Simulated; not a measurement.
# Sr2FeN2, HSE06: a self-consistent calculation at fixed positions

Program: an electronic-structure code (development build), plane waves with its own PAW datasets. The cell is a known structure type with other elements put in, at an estimated volume. It was generated, and needn't be a real material.

## Input

Lengths are in Å, energies in eV and positions fractional. Keys for the starting density, mixing and convergence are left out.

```yaml
crystal:
  lattice:
    - [0.0, 3.95791576, 0.0]
    - [3.95791576, 0.0, 0.0]
    - [1.97895738, 1.97895738, -6.22237324]
  atoms:
    - { symbol: Sr, position: [0.3443, 0.3443, 0.3114] }
    - { symbol: Sr, position: [0.6557, 0.6557, 0.6886] }
    - { symbol: Fe, position: [0.0, 0.0, 0.0], spin: 4.0 }
    - { symbol: "N", position: [0.1411, 0.1411, 0.7178] }
    - { symbol: "N", position: [0.8589, 0.8589, 0.2822] }
kpoints:
  mp_grid: { grid: [5, 5, 3], shift: [0, 0, 0] }
magnetization:
  spin_polarized: true
scf:
  occupations: { method: fermi_dirac, width: 0.0175 }
hamiltonian:
  pseudopotentials: { kind: paw }
  xc: hse06
basis:
  ecutwfc: 420
```

## Result

- Free energy: -12342.7502 eV per cell, -2468.5500 eV per atom (its zero depends on the PAW datasets)
- Energy extrapolated to zero smearing: -12342.7502 eV per cell
- Valence electrons: 46
- k-points at the start of the run: 24
- Spin: collinear
- Total spin moment of the cell: about 4.0 μB

Electrons near each atom are the smooth valence density's integral over a sphere (radii in Å: Sr 1.40, Fe 1.40, N 1.02). The spheres may overlap, only waves up to 11 Å⁻¹ are summed, and the values aren't ionic charges. The spin moments are the program's own, from other spheres that don't overlap.

| Atom | Electrons | Spin moment, μB |
|---|---|---|
| Sr 1 | 8.08 | 0.01 |
| Sr 2 | 8.08 | 0.01 |
| Fe 3 | 16.27 | 3.07 |
| N 4 | 4.87 | 0.14 |
| N 5 | 4.87 | 0.14 |

Long-wave Fourier components of the smooth valence density, as the integral over the cell of the density times exp(-iG·r), in electrons:

| h k l | d, Å | Re | Im |
|---|---|---|---|
| 0 0 1 | 6.222 | 6.55 | 0.00 |
| 0 1 0 | 3.772 | 11.3 | 0.00 |
| 0 1 1 | 3.772 | 11.3 | 0.00 |
| 1 0 0 | 3.772 | 11.3 | 0.00 |
| 1 0 1 | 3.772 | 11.3 | 0.00 |
| 0 0 2 | 3.111 | -2.44 | 0.00 |
| 0 1 2 | 2.864 | 13.6 | 0.00 |
| 0 1 -1 | 2.864 | 13.6 | 0.00 |
| 1 0 2 | 2.864 | 13.6 | 0.00 |
| 1 0 -1 | 2.864 | 13.6 | 0.00 |
| 1 -1 0 | 2.799 | 25.9 | 0.00 |
| 1 1 1 | 2.799 | 25.9 | 0.00 |
| 1 -1 1 | 2.552 | 6.03 | 0.00 |
| 1 -1 -1 | 2.552 | 6.03 | 0.00 |

This state isn't known to be the ground state. A hybrid can settle in a wrong state on a partly filled d or f shell, so these values are doubtful.
